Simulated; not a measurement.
# O6V4, PBE0: a self-consistent calculation at fixed positions

Program: an electronic-structure code (development build), plane waves with its own PAW datasets. The cell matches entry 1539770 of the Crystallography Open Database, at 1.000 times its volume per atom.

## Input

Lengths are in Å, energies in eV and positions fractional. Keys for the starting density, mixing and convergence are left out.

```yaml
crystal:
  lattice:
    - [4.3, 2.501, 0.0]
    - [4.3, -2.501, 0.0]
    - [5.57146, 0.0, -4.64691]
  atoms:
    - { symbol: O, position: [0.193, 0.503, 0.245] }
    - { symbol: O, position: [0.497, 0.807, 0.255] }
    - { symbol: O, position: [0.807, 0.497, 0.755] }
    - { symbol: O, position: [0.503, 0.193, 0.745] }
    - { symbol: O, position: [0.191, 0.809, 0.75] }
    - { symbol: O, position: [0.809, 0.191, 0.25] }
    - { symbol: V, position: [0.7717, 0.7701, 0.9553] }
    - { symbol: V, position: [0.2299, 0.2283, 0.5447] }
    - { symbol: V, position: [0.2283, 0.2299, 0.0447] }
    - { symbol: V, position: [0.7701, 0.7717, 0.4553] }
kpoints:
  mp_grid: { grid: [3, 3, 2], shift: [0, 0, 0] }
magnetization:
  spin_polarized: false
scf:
  occupations: { method: methfessel_paxton, width: 0.011 }
hamiltonian:
  pseudopotentials: { kind: paw }
  xc: pbe0
basis:
  ecutwfc: 420
```

## Result

The hybrid ran on the mesh above. Its free energy and density were then corrected to a 5×5×4 mesh, by adding the change that a PBE run showed between the two meshes.

- Free energy: -15046.0137 eV per cell, -1504.6014 eV per atom (its zero depends on the PAW datasets)
- Valence electrons: 88
- k-points at the start of the run: 8
- Spin: not polarised

Electrons near each atom are the smooth valence density's integral over a sphere (radii in Å: O 0.95, V 1.40). The spheres may overlap, only waves up to 11 Å⁻¹ are summed, and the values aren't ionic charges.

| Atom | Electrons |
|---|---|
| O 1 | 5.78 |
| O 2 | 5.78 |
| O 3 | 5.78 |
| O 4 | 5.78 |
| O 5 | 6.26 |
| O 6 | 6.26 |
| V 7 | 14.28 |
| V 8 | 14.28 |
| V 9 | 14.28 |
| V 10 | 14.28 |

Long-wave Fourier components of the smooth valence density, as its integral over the cell times exp(-iG·r), in electrons:

| h k l | d, Å | Re | Im |
|---|---|---|---|
| 1 0 1 | 4.109 | 0.11 | 0.00 |
| 0 1 1 | 4.109 | -0.11 | 0.00 |
| 1 0 0 | 3.703 | 2.15 | 0.00 |
| 0 1 0 | 3.703 | 2.15 | 0.00 |
| 1 1 2 | 3.603 | -37.5 | 0.00 |
| 1 1 0 | 2.754 | -27.2 | 0.00 |
| 0 1 2 | 2.690 | -10.9 | 0.00 |
| 1 0 2 | 2.690 | -10.9 | 0.00 |
| 1 -1 0 | 2.501 | 17.0 | 0.00 |
| 1 2 2 | 2.486 | -6.88 | 0.00 |
| 2 1 2 | 2.486 | -6.88 | 0.00 |
| 0 1 -1 | 2.362 | -0.57 | 0.00 |
| 1 0 -1 | 2.362 | 0.57 | 0.00 |
| 0 0 2 | 2.324 | 0.86 | 0.00 |

This state isn't known to be the ground state.
